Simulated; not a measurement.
# As2CaZn2, PBE: a self-consistent calculation at fixed positions

Program: an electronic-structure code (development build), plane waves with its own PAW datasets. The cell is strained, with displaced atoms. It was generated, and needn't be a real material.

## Input

Lengths are in Å, energies in eV and positions fractional. Keys for the starting density, mixing and convergence are left out.

```yaml
crystal:
  lattice:
    - [3.885605, 0.038498, 0.035404]
    - [-1.909462, 3.643386, 0.043691]
    - [0.059631, 0.1194, 6.732636]
  atoms:
    - { symbol: As, position: [0.31841, 0.596584, 0.225019] }
    - { symbol: As, position: [0.656101, 0.376754, 0.720376] }
    - { symbol: Ca, position: [0.941835, 0.979552, 0.00235] }
    - { symbol: Zn, position: [0.350879, 0.691071, 0.634964] }
    - { symbol: Zn, position: [0.670653, 0.241709, 0.385083] }
kpoints:
  mp_grid: { grid: [5, 5, 3], shift: [0.5, 0.5, 0.5] }
magnetization:
  spin_polarized: false
scf:
  occupations: { method: fermi_dirac, width: 0.0122 }
  lower_state_search: "off"
hamiltonian:
  pseudopotentials: { kind: paw }
  xc: pbe
basis:
  ecutwfc: 420
```

## Result

- Free energy: -18169.4224 eV per cell, -3633.8845 eV per atom (its zero depends on the PAW datasets)
- Energy extrapolated to zero smearing: -18169.4224 eV per cell
- Valence electrons: 64
- k-points at the start of the run: 38
- Spin: not polarised

Electrons near each atom are the smooth valence density's integral over a sphere (radii in Å: As 1.40, Ca 1.40, Zn 1.40). The spheres may overlap, only waves up to 11 Å⁻¹ are summed, and the values aren't ionic charges.

| Atom | Electrons |
|---|---|
| As 1 | 14.29 |
| As 2 | 14.48 |
| Ca 3 | 8.61 |
| Zn 4 | 11.58 |
| Zn 5 | 11.45 |

Long-wave Fourier components of the smooth valence density, as its integral over the cell times exp(-iG·r), in electrons:

| h k l | d, Å | Re | Im |
|---|---|---|---|
| 0 0 1 | 6.729 | -7.30 | 0.73 |
| 0 1 0 | 3.660 | -13.9 | -1.24 |
| 1 0 0 | 3.458 | -14.6 | 2.04 |
| 1 -1 0 | 3.405 | -10.8 | 5.17 |
| 0 0 2 | 3.365 | -14.3 | -7.50 |
| 0 1 1 | 3.263 | 9.17 | 2.66 |
| 0 1 -1 | 3.170 | 6.23 | 5.82 |
| 1 0 1 | 3.116 | 4.67 | -4.69 |
| 1 -1 -1 | 3.039 | 2.29 | 1.32 |
| 1 -1 1 | 3.038 | 26.3 | 4.27 |
| 1 0 -1 | 3.037 | 19.4 | 0.47 |
| 0 1 2 | 2.520 | 31.9 | 7.31 |
| 1 0 2 | 2.451 | 0.17 | 7.63 |
| 0 1 -2 | 2.436 | 3.88 | -7.63 |

This state isn't known to be the ground state.
